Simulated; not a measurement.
# HgLa, a composed functional: a self-consistent calculation at fixed positions

Program: an electronic-structure code (development build), plane waves with its own PAW datasets. The cell matches entry 1537926 of the Crystallography Open Database, at 0.992 times its volume per atom.

## Input

Lengths are in Å, energies in eV and positions fractional. Keys for the starting density, mixing and convergence are left out.

```yaml
crystal:
  lattice:
    - [3.85317286, 0.0, 0.0]
    - [0.0, 3.85317286, 0.0]
    - [0.0, 0.0, 3.85317286]
  atoms:
    - { symbol: Hg, position: [0.0, 0.0, 0.0] }
    - { symbol: La, position: [0.5, 0.5, 0.5] }
kpoints:
  mp_grid: { grid: [5, 5, 5], shift: [0.0, 0.0, 0.0] }
magnetization:
  spin_polarized: false
scf:
  occupations: { method: fermi_dirac, width: 0.1235 }
  lower_state_search: "off"
hamiltonian:
  pseudopotentials: { kind: paw }
  xc:
    exchange: { pbe: { weight: 1.0, kappa: 0.766, mu: 0.18 } }
    correlation: lda
basis:
  ecutwfc: 420
```

## Result

- Free energy: -20116.9347 eV per cell, -10058.4673 eV per atom (its zero depends on the PAW datasets)
- Energy extrapolated to zero smearing: -20116.8860 eV per cell
- Valence electrons: 31
- k-points at the start of the run: 10
- Spin: not polarised

Electrons near each atom are the smooth valence density's integral over a sphere (radii in Å: Hg 1.40, La 1.40). The spheres may overlap, only waves up to 11 Å⁻¹ are summed, and the values aren't ionic charges.

| Atom | Electrons |
|---|---|
| Hg 1 | 18.71 |
| La 2 | 8.25 |

Long-wave Fourier components of the smooth valence density, as its integral over the cell times exp(-iG·r), in electrons:

| h k l | d, Å | Re | Im |
|---|---|---|---|
| 0 0 1 | 3.853 | 9.22 | 0.00 |
| 0 1 0 | 3.853 | 9.22 | 0.00 |
| 1 0 0 | 3.853 | 9.22 | 0.00 |
| 0 1 1 | 2.725 | 14.8 | 0.00 |
| 0 1 -1 | 2.725 | 14.8 | 0.00 |
| 1 0 1 | 2.725 | 14.8 | 0.00 |
| 1 0 -1 | 2.725 | 14.8 | 0.00 |
| 1 1 0 | 2.725 | 14.8 | 0.00 |
| 1 -1 0 | 2.725 | 14.8 | 0.00 |
| 1 1 1 | 2.225 | 6.85 | 0.00 |
| 1 1 -1 | 2.225 | 6.85 | 0.00 |
| 1 -1 1 | 2.225 | 6.85 | 0.00 |
| 1 -1 -1 | 2.225 | 6.85 | 0.00 |
| 0 0 2 | 1.927 | 8.46 | 0.00 |

This state isn't known to be the ground state.
